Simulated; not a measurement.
# CaO6Ti, r2SCAN: a self-consistent calculation at fixed positions

Program: an electronic-structure code (development build), plane waves with its own PAW datasets. The cell is a known structure type with other elements put in, at an estimated volume. It was generated, and needn't be a real material.

## Input

Lengths are in Å, energies in eV and positions fractional. Keys for the starting density, mixing and convergence are left out.

```yaml
crystal:
  lattice:
    - [2.744242, 1.584385, 4.481327]
    - [-2.744242, 1.584385, 4.481327]
    - [-2.744242, -4.753165, 0.0]
  atoms:
    - { symbol: Ca, position: [0.0, 0.5, 0.5] }
    - { symbol: O, position: [0.468, 0.724, 0.234] }
    - { symbol: O, position: [0.958, 0.234, 0.724] }
    - { symbol: O, position: [0.958, 0.234, 0.234] }
    - { symbol: O, position: [0.532, 0.276, 0.766] }
    - { symbol: O, position: [0.042, 0.766, 0.766] }
    - { symbol: O, position: [0.042, 0.766, 0.276] }
    - { symbol: Ti, position: [0.0, 0.0, 0.0] }
kpoints:
  mp_grid: { grid: [5, 4, 4], shift: [0.5, 0.5, 0.5] }
magnetization:
  spin_polarized: false
scf:
  occupations: { method: fermi_dirac, width: 0.0179 }
  lower_state_search: "off"
hamiltonian:
  pseudopotentials: { kind: paw }
  xc: r2scan
basis:
  ecutwfc: 500
```

## Result

- Free energy: -7726.2388 eV per cell, -965.7798 eV per atom (its zero depends on the PAW datasets)
- Energy extrapolated to zero smearing: -7726.2335 eV per cell
- Valence electrons: 58
- k-points at the start of the run: 40
- Spin: not polarised

Electrons near each atom are the smooth valence density's integral over a sphere (radii in Å: Ca 1.40, O 0.95, Ti 1.40). The spheres may overlap, only waves up to 11 Å⁻¹ are summed, and the values aren't ionic charges.

| Atom | Electrons |
|---|---|
| Ca 1 | 9.38 |
| O 2 | 5.50 |
| O 3 | 5.50 |
| O 4 | 5.50 |
| O 5 | 5.50 |
| O 6 | 5.50 |
| O 7 | 5.50 |
| Ti 8 | 13.36 |

Long-wave Fourier components of the smooth valence density, as its integral over the cell times exp(-iG·r), in electrons:

| h k l | d, Å | Re | Im |
|---|---|---|---|
| 0 0 1 | 4.481 | 2.06 | 0.00 |
| 0 1 0 | 4.481 | 2.06 | 0.00 |
| 1 0 -1 | 4.481 | 2.06 | 0.00 |
| 1 1 0 | 4.481 | 13.0 | 0.00 |
| 1 0 0 | 3.881 | 24.8 | 0.00 |
| 0 1 1 | 3.881 | 24.8 | 0.00 |
| 1 1 -1 | 3.881 | 24.8 | 0.00 |
| 0 1 -1 | 2.744 | 3.91 | 0.00 |
| 1 -1 -1 | 2.744 | 3.91 | 0.00 |
| 1 0 -2 | 2.744 | 3.92 | 0.00 |
| 1 1 1 | 2.744 | 4.33 | 0.00 |
| 2 1 -1 | 2.744 | 4.33 | 0.00 |
| 1 2 0 | 2.744 | 4.33 | 0.00 |
| 1 -1 0 | 2.340 | -1.36 | 0.00 |

This state isn't known to be the ground state.
